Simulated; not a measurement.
# Li4Te2O6, a composed functional: a self-consistent calculation at fixed positions

Program: an electronic-structure code (development build), plane waves with its own PAW datasets. The cell matches entry 1537117 of the Crystallography Open Database, at 0.980 times its volume per atom.

## Input

Lengths are in Å, energies in eV and positions fractional. Keys for the starting density, mixing and convergence are left out.

```yaml
crystal:
  lattice:
    - [2.51321392, 4.74828559, 0.0]
    - [2.51321392, -4.74828559, 0.0]
    - [1.30627522, 0.0, -13.5662294]
  atoms:
    - { symbol: Li, position: [0.9587, 0.6381, 0.0651] }
    - { symbol: Li, position: [0.3619, 0.0413, 0.9349] }
    - { symbol: Li, position: [0.0413, 0.3619, 0.9349] }
    - { symbol: Li, position: [0.6381, 0.9587, 0.0651] }
    - { symbol: Te, position: [0.2604, 0.2604, 0.1604] }
    - { symbol: Te, position: [0.7396, 0.7396, 0.8396] }
    - { symbol: O, position: [0.3334, 0.0338, 0.0815] }
    - { symbol: O, position: [0.9662, 0.6666, 0.9185] }
    - { symbol: O, position: [0.6666, 0.9662, 0.9185] }
    - { symbol: O, position: [0.0338, 0.3334, 0.0815] }
    - { symbol: O, position: [0.6414, 0.6414, 0.136] }
    - { symbol: O, position: [0.3586, 0.3586, 0.864] }
kpoints:
  mp_grid: { grid: [4, 4, 2], shift: [0.5, 0.5, 0.0] }
magnetization:
  spin_polarized: false
scf:
  occupations: { method: fermi_dirac, width: 0.0111 }
  lower_state_search: "off"
hamiltonian:
  pseudopotentials: { kind: paw }
  xc:
    exchange: { pbe: { weight: 1.0, kappa: 1.036, mu: 0.2482 } }
    correlation: pbe
basis:
  ecutwfc: 420
```

## Result

- Free energy: -18270.9998 eV per cell, -1522.5833 eV per atom (its zero depends on the PAW datasets)
- Energy extrapolated to zero smearing: -18270.9998 eV per cell
- Valence electrons: 80
- k-points at the start of the run: 12
- Spin: not polarised

Electrons near each atom are the smooth valence density's integral over a sphere (radii in Å: Li 1.40, Te 1.40, O 0.95). The spheres may overlap, only waves up to 11 Å⁻¹ are summed, and the values aren't ionic charges.

| Atom | Electrons |
|---|---|
| Li 1 | 3.73 |
| Li 2 | 3.73 |
| Li 3 | 3.73 |
| Li 4 | 3.73 |
| Te 5 | 14.84 |
| Te 6 | 14.84 |
| O 7 | 5.80 |
| O 8 | 5.80 |
| O 9 | 5.80 |
| O 10 | 5.80 |
| O 11 | 5.71 |
| O 12 | 5.71 |

Long-wave Fourier components of the smooth valence density, as its integral over the cell times exp(-iG·r), in electrons:

| h k l | d, Å | Re | Im |
|---|---|---|---|
| 0 0 1 | 13.566 | 55.7 | 0.00 |
| 0 0 2 | 6.783 | 5.52 | 0.00 |
| 1 -1 0 | 4.748 | 24.9 | 0.00 |
| 0 0 3 | 4.522 | -29.1 | 0.00 |
| 1 -1 1 | 4.482 | 10.4 | 0.00 |
| 1 -1 -1 | 4.482 | 10.4 | 0.00 |
| 0 1 0 | 4.426 | -1.73 | 0.00 |
| 1 0 0 | 4.426 | -1.73 | 0.00 |
| 0 1 1 | 4.317 | -16.8 | 0.00 |
| 1 0 1 | 4.317 | -16.8 | 0.00 |
| 0 1 -1 | 4.107 | 17.3 | 0.00 |
| 1 0 -1 | 4.107 | 17.3 | 0.00 |
| 1 -1 2 | 3.890 | -17.0 | 0.00 |
| 1 -1 -2 | 3.890 | -17.0 | 0.00 |

This state isn't known to be the ground state.
